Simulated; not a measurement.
# NiSr2N2, HSE06: a self-consistent calculation at fixed positions

Program: an electronic-structure code (development build), plane waves with its own PAW datasets. The cell is a known structure type with other elements put in, at an estimated volume. It was generated, and needn't be a real material.

## Input

Lengths are in Å, energies in eV and positions fractional. Keys for the starting density, mixing and convergence are left out.

```yaml
crystal:
  lattice:
    - [0.0, 3.718635, 0.0]
    - [3.718635, 0.0, 0.0]
    - [1.859318, 1.859318, -6.347454]
  atoms:
    - { symbol: Ni, position: [0.0, 0.0, 0.0], spin: 2.0 }
    - { symbol: Sr, position: [0.34681, 0.34681, 0.30638], spin: 0.0 }
    - { symbol: Sr, position: [0.65319, 0.65319, 0.69362], spin: 0.0 }
    - { symbol: "N", position: [0.14331, 0.14331, 0.71338], spin: 0.0 }
    - { symbol: "N", position: [0.85669, 0.85669, 0.28662], spin: 0.0 }
kpoints:
  mp_grid: { grid: [5, 5, 3], shift: [0, 0, 0] }
magnetization:
  spin_polarized: true
scf:
  occupations: { method: fermi_dirac }
hamiltonian:
  pseudopotentials: { kind: paw }
  xc: hse06
basis:
  ecutwfc: 420
```

## Result

- Free energy: -13701.8342 eV per cell, -2740.3668 eV per atom (its zero depends on the PAW datasets)
- Energy extrapolated to zero smearing: -13701.8342 eV per cell
- Valence electrons: 48
- k-points at the start of the run: 24
- Spin: collinear
- Total spin moment of the cell: about 2.0 μB

Electrons near each atom are the smooth valence density's integral over a sphere (radii in Å: Ni 1.38, Sr 1.40, N 1.02). The spheres may overlap, only waves up to 11 Å⁻¹ are summed, and the values aren't ionic charges. The spin moments are the program's own, from other spheres that don't overlap.

| Atom | Electrons | Spin moment, μB |
|---|---|---|
| Ni 1 | 18.10 | 1.29 |
| Sr 2 | 8.14 | 0.01 |
| Sr 3 | 8.14 | 0.01 |
| N 4 | 4.84 | 0.27 |
| N 5 | 4.84 | 0.27 |

Long-wave Fourier components of the smooth valence density, as its integral over the cell times exp(-iG·r), in electrons:

| h k l | d, Å | Re | Im |
|---|---|---|---|
| 0 0 1 | 6.348 | 8.91 | 0.00 |
| 0 1 0 | 3.569 | 13.1 | 0.00 |
| 0 1 1 | 3.569 | 13.1 | 0.00 |
| 1 0 0 | 3.569 | 13.1 | 0.00 |
| 1 0 1 | 3.569 | 13.1 | 0.00 |
| 0 0 2 | 3.174 | -0.48 | 0.00 |
| 0 1 2 | 2.793 | 15.4 | 0.00 |
| 0 1 -1 | 2.793 | 15.4 | 0.00 |
| 1 0 2 | 2.793 | 15.4 | 0.00 |
| 1 0 -1 | 2.793 | 15.4 | 0.00 |
| 1 1 1 | 2.630 | 26.5 | 0.00 |
| 1 -1 0 | 2.630 | 26.5 | 0.00 |
| 1 1 0 | 2.429 | 8.18 | 0.00 |
| 1 1 2 | 2.429 | 8.18 | 0.00 |

This state isn't known to be the ground state.
